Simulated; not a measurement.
# Pd3Tl3Pr3, r2SCAN: a self-consistent calculation at fixed positions

Program: an electronic-structure code (development build), plane waves with its own PAW datasets. The cell is disordered. It was generated, and needn't be a real material.

## Input

Lengths are in Å, energies in eV and positions fractional. Keys for the starting density, mixing and convergence are left out.

```yaml
crystal:
  lattice:
    - [6.625097, -0.117674, -1.206819]
    - [1.616532, 5.690286, -0.755864]
    - [0.137544, -0.164501, 6.21979]
  atoms:
    - { symbol: Pd, position: [0.596287, 0.813055, 0.586438] }
    - { symbol: Tl, position: [0.315561, 0.729185, 0.236365] }
    - { symbol: Tl, position: [0.651394, 0.674262, 0.995587] }
    - { symbol: Tl, position: [0.919641, 0.376861, 0.722502] }
    - { symbol: Pd, position: [0.911538, 0.957439, 0.844696] }
    - { symbol: Pd, position: [0.282671, 0.708679, 0.734745] }
    - { symbol: Pr, position: [0.472853, 0.237345, 0.929908] }
    - { symbol: Pr, position: [0.247769, 0.287927, 0.397564] }
    - { symbol: Pr, position: [0.864234, 0.996431, 0.334395] }
kpoints:
  mp_grid: { grid: [3, 3, 3], shift: [0.0, 0.0, 0.5] }
magnetization:
  spin_polarized: false
scf:
  occupations: { method: methfessel_paxton, width: 0.034 }
hamiltonian:
  pseudopotentials: { kind: paw }
  xc: r2scan
basis:
  ecutwfc: 500
```

## Result

- Free energy: -76175.2112 eV per cell, -8463.9124 eV per atom (its zero depends on the PAW datasets)
- Energy extrapolated to zero smearing: -76175.2112 eV per cell
- Valence electrons: 132
- k-points at the start of the run: 14
- Spin: not polarised

Electrons near each atom are the smooth valence density's integral over a sphere (radii in Å: Pd 1.40, Tl 1.40, Pr 1.40). The spheres may overlap, only waves up to 11 Å⁻¹ are summed, and the values aren't ionic charges.

| Atom | Electrons |
|---|---|
| Pd 1 | 17.33 |
| Tl 2 | 11.48 |
| Tl 3 | 11.56 |
| Tl 4 | 11.42 |
| Pd 5 | 17.28 |
| Pd 6 | 17.28 |
| Pr 7 | 10.45 |
| Pr 8 | 10.45 |
| Pr 9 | 10.42 |

Long-wave Fourier components of the smooth valence density, as its integral over the cell times exp(-iG·r), in electrons:

| h k l | d, Å | Re | Im |
|---|---|---|---|
| 1 0 0 | 6.431 | -7.42 | 1.82 |
| 0 0 1 | 6.110 | -0.41 | 27.3 |
| 0 1 0 | 5.704 | 11.8 | 27.6 |
| 1 1 0 | 4.940 | 9.65 | 0.31 |
| 1 0 -1 | 4.730 | 8.78 | 2.67 |
| 0 1 -1 | 4.415 | 7.75 | -0.97 |
| 1 1 -1 | 4.253 | 9.44 | 4.27 |
| 1 0 1 | 4.180 | -8.26 | 11.4 |
| 0 1 1 | 3.961 | -11.2 | -1.69 |
| 1 -1 0 | 3.811 | 9.31 | 31.4 |
| 1 1 1 | 3.530 | 15.4 | 11.5 |
| 1 -1 -1 | 3.234 | 12.9 | -9.55 |
| 1 -1 1 | 3.233 | 1.73 | -24.3 |
| 2 0 0 | 3.215 | -6.27 | 17.0 |

This state isn't known to be the ground state.
